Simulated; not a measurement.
# F6FeNb, PBE: a self-consistent calculation at fixed positions

Program: an electronic-structure code (development build), plane waves with its own PAW datasets. The cell is a slab in vacuum. It was generated, and needn't be a real material.

## Input

Lengths are in Å, energies in eV and positions fractional. Keys for the starting density, mixing and convergence are left out.

```yaml
crystal:
  lattice:
    - [7.800229, 0.0, 0.0]
    - [0.360196, -5.630509, 0.0]
    - [0.0, 0.0, 19.28832469]
  atoms:
    - { symbol: F, position: [0.017886, 0.761082, 0.47868555] }
    - { symbol: F, position: [0.309533, 0.48165, 0.45639043] }
    - { symbol: F, position: [0.697441, 0.062951, 0.44068109] }
    - { symbol: F, position: [0.483823, 0.72211, 0.53631369] }
    - { symbol: F, position: [0.196172, 0.013741, 0.55625018] }
    - { symbol: F, position: [0.784598, 0.466244, 0.55931891] }
    - { symbol: Fe, position: [0.761503, 0.759614, 0.50908968], spin: 4.0 }
    - { symbol: Nb, position: [0.264775, 0.762126, 0.50113847], spin: -1.0 }
kpoints:
  mp_grid: { grid: [3, 3, 1], shift: [0.0, 0.5, 0.0] }
magnetization:
  spin_polarized: true
scf:
  occupations: { method: fermi_dirac, width: 0.0646 }
hamiltonian:
  pseudopotentials: { kind: paw }
  xc: pbe
efield:
  axis: 3
  dipole_correction: true
  amplitude: 0.045
basis:
  ecutwfc: 420
```

## Result

- Free energy: -13882.2803 eV per cell, -1735.2850 eV per atom (its zero depends on the PAW datasets)
- Energy extrapolated to zero smearing: -13882.2624 eV per cell
- Valence electrons: 71
- k-points at the start of the run: 5
- Spin: collinear
- Total spin moment of the cell: about 3.0 μB

Electrons near each atom are the smooth valence density's integral over a sphere (radii in Å: F 0.96, Fe 1.40, Nb 1.40). The spheres may overlap, only waves up to 11 Å⁻¹ are summed, and the values aren't ionic charges. The spin moments are the program's own, from other spheres that don't overlap.

| Atom | Electrons | Spin moment, μB |
|---|---|---|
| F 1 | 6.72 | 0.04 |
| F 2 | 6.74 | 0.01 |
| F 3 | 6.58 | 0.09 |
| F 4 | 6.76 | 0.01 |
| F 5 | 6.74 | 0.01 |
| F 6 | 6.63 | 0.15 |
| Fe 7 | 14.99 | 3.29 |
| Nb 8 | 12.22 | -0.35 |

Long-wave Fourier components of the smooth valence density, as its integral over the cell times exp(-iG·r), in electrons:

| h k l | d, Å | Re | Im |
|---|---|---|---|
| 0 0 1 | 19.288 | -68.3 | 2.12 |
| 0 0 2 | 9.644 | 60.8 | -3.93 |
| 1 0 0 | 7.784 | -0.95 | 2.83 |
| 1 0 1 | 7.219 | 0.59 | -2.14 |
| 1 0 -1 | 7.219 | 1.03 | -3.03 |
| 0 0 3 | 6.429 | -49.7 | 5.16 |
| 1 0 2 | 6.057 | 0.15 | 1.30 |
| 1 0 -2 | 6.057 | -0.99 | 2.56 |
| 0 1 0 | 5.630 | 0.58 | 31.4 |
| 0 1 1 | 5.405 | -2.33 | -32.1 |
| 0 1 -1 | 5.405 | 1.43 | -30.3 |
| 1 0 3 | 4.957 | -1.32 | -0.72 |
| 1 0 -3 | 4.957 | 0.99 | -1.45 |
| 0 1 2 | 4.862 | 3.67 | 32.1 |

This state isn't known to be the ground state.
